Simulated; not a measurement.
# Mn2In2N2, a composed functional: a self-consistent calculation at fixed positions

Program: an electronic-structure code (development build), plane waves with its own PAW datasets. The cell is a known structure type with other elements put in, at an estimated volume. It was generated, and needn't be a real material.

## Input

Lengths are in Å, energies in eV and positions fractional. Keys for the starting density, mixing and convergence are left out.

```yaml
crystal:
  lattice:
    - [1.59130896, 2.75622509, 0.0]
    - [-1.59130896, 2.75622509, 0.0]
    - [0.0, 0.0, 10.40796375]
  atoms:
    - { symbol: Mn, position: [0.0, 0.0, 4.0e-05], spin: 4.5 }
    - { symbol: Mn, position: [0.0, 0.0, 0.50004], spin: -4.5 }
    - { symbol: In, position: [0.3333, 0.3334, 0.2466] }
    - { symbol: In, position: [0.6666, 0.6667, 0.7466] }
    - { symbol: "N", position: [0.6667, 0.6666, 0.098] }
    - { symbol: "N", position: [0.3334, 0.3333, 0.598] }
kpoints:
  mp_grid: { grid: [4, 4, 1], shift: [0, 0, 0] }
magnetization:
  spin_polarized: true
scf:
  occupations: { method: fermi_dirac, width: 0.068 }
hamiltonian:
  pseudopotentials: { kind: paw }
  xc:
    exchange: pbe
    correlation: pbe
    exx: { coeff: 0.167, omega: 0.21 }
basis:
  ecutwfc: 420
```

## Result

The hybrid ran on the mesh above. Its free energy and density were then corrected to a 6×6×2 mesh, by adding the change that a PBE run showed between the two meshes.

- Free energy: -19763.6770 eV per cell, -3293.9462 eV per atom (its zero depends on the PAW datasets)
- Valence electrons: 66
- k-points at the start of the run: 10
- Spin: collinear
- Total spin moment of the cell: about 0.0 μB

Electrons near each atom are the smooth valence density's integral over a sphere (radii in Å: Mn 1.40, In 1.40, N 1.02). The spheres may overlap, only waves up to 11 Å⁻¹ are summed, and the values aren't ionic charges. The spin moments are the program's own, from other spheres that don't overlap.

| Atom | Electrons | Spin moment, μB |
|---|---|---|
| Mn 1 | 14.27 | 3.87 |
| Mn 2 | 14.27 | -3.87 |
| In 3 | 11.48 | 0.01 |
| In 4 | 11.48 | -0.01 |
| N 5 | 4.88 | 0.04 |
| N 6 | 4.88 | -0.04 |

Long-wave Fourier components of the smooth valence density, as its integral over the cell times exp(-iG·r), in electrons:

| h k l | d, Å | Re | Im |
|---|---|---|---|
| 0 0 2 | 5.204 | 7.85 | -9.27 |
| 0 1 0 | 2.756 | 9.40 | 0.00 |
| 1 0 0 | 2.756 | 9.40 | 0.00 |
| 1 1 0 | 2.756 | 9.41 | 0.00 |
| 0 1 1 | 2.664 | -8.60 | 4.25 |
| 0 1 -1 | 2.664 | 8.60 | 4.24 |
| 1 0 1 | 2.664 | -8.60 | 4.24 |
| 1 0 -1 | 2.664 | 8.60 | 4.25 |
| 1 1 1 | 2.664 | 8.60 | -4.25 |
| 1 1 -1 | 2.664 | -8.60 | -4.25 |
| 0 0 4 | 2.602 | 27.1 | -3.02 |
| 0 1 2 | 2.436 | 23.2 | 2.89 |
| 0 1 -2 | 2.436 | 23.2 | -2.89 |
| 1 0 2 | 2.436 | 23.2 | 2.89 |

This state isn't known to be the ground state.
